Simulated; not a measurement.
# Br7PdGa2, r2SCAN: a self-consistent calculation at fixed positions

Program: an electronic-structure code (development build), plane waves with its own PAW datasets. The cell is a crystal's, with a point defect. It was generated, and needn't be a real material.

## Input

Lengths are in Å, energies in eV and positions fractional. Keys for the starting density, mixing and convergence are left out.

```yaml
crystal:
  lattice:
    - [6.321008, 4.169775, 0.040705]
    - [6.228838, -4.025175, -0.050181]
    - [0.562367, -0.074532, -7.275747]
  atoms:
    - { symbol: Br, position: [0.341487, 0.901953, 0.861293] }
    - { symbol: Br, position: [0.111219, 0.641075, 0.13414] }
    - { symbol: Br, position: [0.91494, 0.296551, 0.860973] }
    - { symbol: Br, position: [0.392301, 0.359888, 0.719096] }
    - { symbol: Br, position: [0.634344, 0.611504, 0.275596] }
    - { symbol: Pd, position: [0.993761, 0.965603, 0.997403] }
    - { symbol: Br, position: [0.176705, 0.181385, 0.351373] }
    - { symbol: Br, position: [0.861628, 0.807617, 0.639761] }
    - { symbol: Ga, position: [0.211404, 0.217558, 0.653062] }
    - { symbol: Ga, position: [0.781763, 0.806321, 0.330984] }
kpoints:
  mp_grid: { grid: [3, 3, 3], shift: [0.0, 0.5, 0.0] }
magnetization:
  spin_polarized: false
scf:
  occupations: { method: fermi_dirac }
  lower_state_search: "off"
hamiltonian:
  pseudopotentials: { kind: paw }
  xc: r2scan
total_charge: -2
basis:
  ecutwfc: 500
```

## Result

- Free energy: -34116.6254 eV per cell, -3411.6625 eV per atom (its zero depends on the PAW datasets)
- Energy extrapolated to zero smearing: -34116.5611 eV per cell
- Valence electrons: 95
- k-points at the start of the run: 14
- Spin: not polarised

Electrons near each atom are the smooth valence density's integral over a sphere (radii in Å: Br 1.40, Pd 1.40, Ga 1.40). The spheres may overlap, only waves up to 11 Å⁻¹ are summed, and the values aren't ionic charges.

| Atom | Electrons |
|---|---|
| Br 1 | 6.16 |
| Br 2 | 6.25 |
| Br 3 | 6.21 |
| Br 4 | 6.29 |
| Br 5 | 6.23 |
| Pd 6 | 17.37 |
| Br 7 | 6.15 |
| Br 8 | 6.15 |
| Ga 9 | 12.33 |
| Ga 10 | 12.12 |

Long-wave Fourier components of the smooth valence density, as its integral over the cell times exp(-iG·r), in electrons:

| h k l | d, Å | Re | Im |
|---|---|---|---|
| 0 0 1 | 7.274 | 6.25 | 4.00 |
| 1 0 0 | 6.931 | 26.1 | -4.91 |
| 0 1 0 | 6.778 | 18.3 | 5.06 |
| 1 1 0 | 6.255 | -9.16 | 0.33 |
| 0 1 1 | 5.116 | 32.3 | 9.38 |
| 1 0 1 | 5.080 | 31.6 | -2.71 |
| 1 0 -1 | 4.958 | -3.10 | -0.64 |
| 1 1 1 | 4.937 | 32.9 | 1.93 |
| 0 1 -1 | 4.815 | -11.5 | 2.19 |
| 1 1 -1 | 4.569 | 24.4 | -1.65 |
| 1 -1 0 | 4.096 | 39.9 | -2.68 |
| 2 1 0 | 3.753 | -0.59 | 7.74 |
| 1 2 0 | 3.680 | -8.53 | 3.59 |
| 0 0 2 | 3.637 | -6.26 | 3.00 |

This state isn't known to be the ground state.
